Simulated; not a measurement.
# Gd4Ir8, PBE: a self-consistent calculation at fixed positions

Program: an electronic-structure code (development build), plane waves with its own PAW datasets. The cell is disordered. It was generated, and needn't be a real material.

## Input

Lengths are in Å, energies in eV and positions fractional. Keys for the starting density, mixing and convergence are left out.

```yaml
crystal:
  lattice:
    - [6.708117, 0.450406, -0.141151]
    - [0.863016, 6.59946, 0.629017]
    - [0.540852, -0.049742, 5.218647]
  atoms:
    - { symbol: Gd, position: [0.043074, 0.487626, 0.889986] }
    - { symbol: Gd, position: [0.025568, 0.099422, 0.256799] }
    - { symbol: Gd, position: [0.598456, 0.379775, 0.294256] }
    - { symbol: Gd, position: [0.462445, 0.609141, 0.78176] }
    - { symbol: Ir, position: [0.77852, 0.842493, 0.59624] }
    - { symbol: Ir, position: [0.820978, 0.222127, 0.716549] }
    - { symbol: Ir, position: [0.474639, 0.826149, 0.304326] }
    - { symbol: Ir, position: [0.802657, 0.845332, 0.063423] }
    - { symbol: Ir, position: [0.345257, 0.130588, 0.545395] }
    - { symbol: Ir, position: [0.513876, 0.12295, 0.948092] }
    - { symbol: Ir, position: [0.938394, 0.527227, 0.396023] }
    - { symbol: Ir, position: [0.097933, 0.920728, 0.767942] }
kpoints:
  mp_grid: { grid: [3, 3, 4], shift: [0.5, 0.5, 0.0] }
magnetization:
  spin_polarized: false
scf:
  occupations: { method: fermi_dirac }
  lower_state_search: "off"
hamiltonian:
  pseudopotentials: { kind: paw }
  xc: pbe
basis:
  ecutwfc: 420
```

## Result

- Free energy: -132782.7386 eV per cell, -11065.2282 eV per atom (its zero depends on the PAW datasets)
- Energy extrapolated to zero smearing: -132781.2858 eV per cell
- Valence electrons: 208
- k-points at the start of the run: 19
- Spin: not polarised

Electrons near each atom are the smooth valence density's integral over a sphere (radii in Å: Gd 1.40, Ir 1.40). The spheres may overlap, only waves up to 11 Å⁻¹ are summed, and the values aren't ionic charges.

| Atom | Electrons |
|---|---|
| Gd 1 | 16.19 |
| Gd 2 | 16.17 |
| Gd 3 | 16.18 |
| Gd 4 | 16.04 |
| Ir 5 | 16.27 |
| Ir 6 | 16.26 |
| Ir 7 | 16.16 |
| Ir 8 | 16.43 |
| Ir 9 | 16.11 |
| Ir 10 | 16.18 |
| Ir 11 | 16.12 |
| Ir 12 | 16.28 |

Long-wave Fourier components of the smooth valence density, as its integral over the cell times exp(-iG·r), in electrons:

| h k l | d, Å | Re | Im |
|---|---|---|---|
| 1 0 0 | 6.585 | 4.62 | 24.9 |
| 0 1 0 | 6.537 | 19.2 | 0.57 |
| 0 0 1 | 5.211 | -6.59 | 11.9 |
| 1 1 0 | 5.143 | -8.58 | -4.23 |
| 1 -1 0 | 4.259 | 3.76 | -4.86 |
| 0 1 1 | 4.252 | -2.35 | 5.09 |
| 1 0 1 | 4.220 | 9.16 | 7.10 |
| 1 0 -1 | 3.965 | -6.20 | -6.42 |
| 0 1 -1 | 3.918 | 2.27 | 0.92 |
| 1 1 1 | 3.893 | -11.7 | 28.3 |
| 1 1 -1 | 3.465 | 16.3 | 10.7 |
| 1 -1 -1 | 3.319 | -0.08 | 14.6 |
| 2 0 0 | 3.292 | 37.3 | 12.8 |
| 1 -1 1 | 3.277 | -9.67 | 4.51 |

This state isn't known to be the ground state.
